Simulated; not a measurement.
# SAg2Cu2, r2SCAN0: a self-consistent calculation at fixed positions

Program: an electronic-structure code (development build), plane waves with its own PAW datasets. The cell is a crystal's, with a point defect. It was generated, and needn't be a real material.

## Input

Lengths are in Å, energies in eV and positions fractional. Keys for the starting density, mixing and convergence are left out.

```yaml
crystal:
  lattice:
    - [2.065065, 3.386429, 0.003578]
    - [2.042719, -3.372806, 0.002214]
    - [-0.0114, -0.001636, -8.080437]
  atoms:
    - { symbol: S, position: [0.221542, 0.843989, 0.24432], spin: 0.0 }
    - { symbol: Ag, position: [0.027633, 0.997233, 0.994713], spin: 0.0 }
    - { symbol: Ag, position: [0.985266, 0.999803, 0.511395], spin: 0.0 }
    - { symbol: Cu, position: [0.40898, 0.527588, 0.75605], spin: 1.0 }
    - { symbol: Cu, position: [0.520146, 0.437052, 0.252882], spin: 1.0 }
kpoints:
  mp_grid: { grid: [3, 3, 1], shift: [0, 0, 0] }
magnetization:
  spin_polarized: true
scf:
  occupations: { method: fermi_dirac }
hamiltonian:
  pseudopotentials: { kind: paw }
  xc: r2scan0
basis:
  ecutwfc: 500
```

## Result

The hybrid ran on the mesh above. Its free energy and density were then corrected to a 5×5×3 mesh, by adding the change that an r2SCAN run showed between the two meshes.

- Free energy: -29368.6135 eV per cell, -5873.7227 eV per atom (its zero depends on the PAW datasets)
- Valence electrons: 82
- k-points at the start of the run: 5
- Spin: collinear, with every site's spin moment under 0.01 μB

Electrons near each atom are the smooth valence density's integral over a sphere (radii in Å: S 1.32, Ag 1.40, Cu 1.40). The spheres may overlap, only waves up to 11 Å⁻¹ are summed, and the values aren't ionic charges.

| Atom | Electrons |
|---|---|
| S 1 | 5.60 |
| Ag 2 | 18.00 |
| Ag 3 | 17.92 |
| Cu 4 | 18.05 |
| Cu 5 | 18.70 |

Long-wave Fourier components of the smooth valence density, as its integral over the cell times exp(-iG·r), in electrons:

| h k l | d, Å | Re | Im |
|---|---|---|---|
| 0 0 1 | 8.080 | 0.59 | -3.46 |
| 0 0 2 | 4.040 | -6.63 | 0.39 |
| 1 0 0 | 3.521 | -0.15 | -10.9 |
| 0 1 0 | 3.500 | 0.17 | -0.40 |
| 1 -1 0 | 3.380 | 49.4 | -0.82 |
| 1 0 -1 | 3.231 | -7.45 | -7.17 |
| 1 0 1 | 3.224 | 6.81 | -0.78 |
| 0 1 -1 | 3.214 | 5.72 | 1.65 |
| 0 1 1 | 3.209 | -6.20 | -0.64 |
| 1 -1 -1 | 3.118 | 19.4 | -4.64 |
| 1 -1 1 | 3.117 | -19.5 | -1.77 |
| 0 0 3 | 2.693 | -0.85 | 5.73 |
| 1 0 -2 | 2.658 | 46.9 | 9.06 |
| 1 0 2 | 2.651 | 48.1 | 4.45 |

This state isn't known to be the ground state.
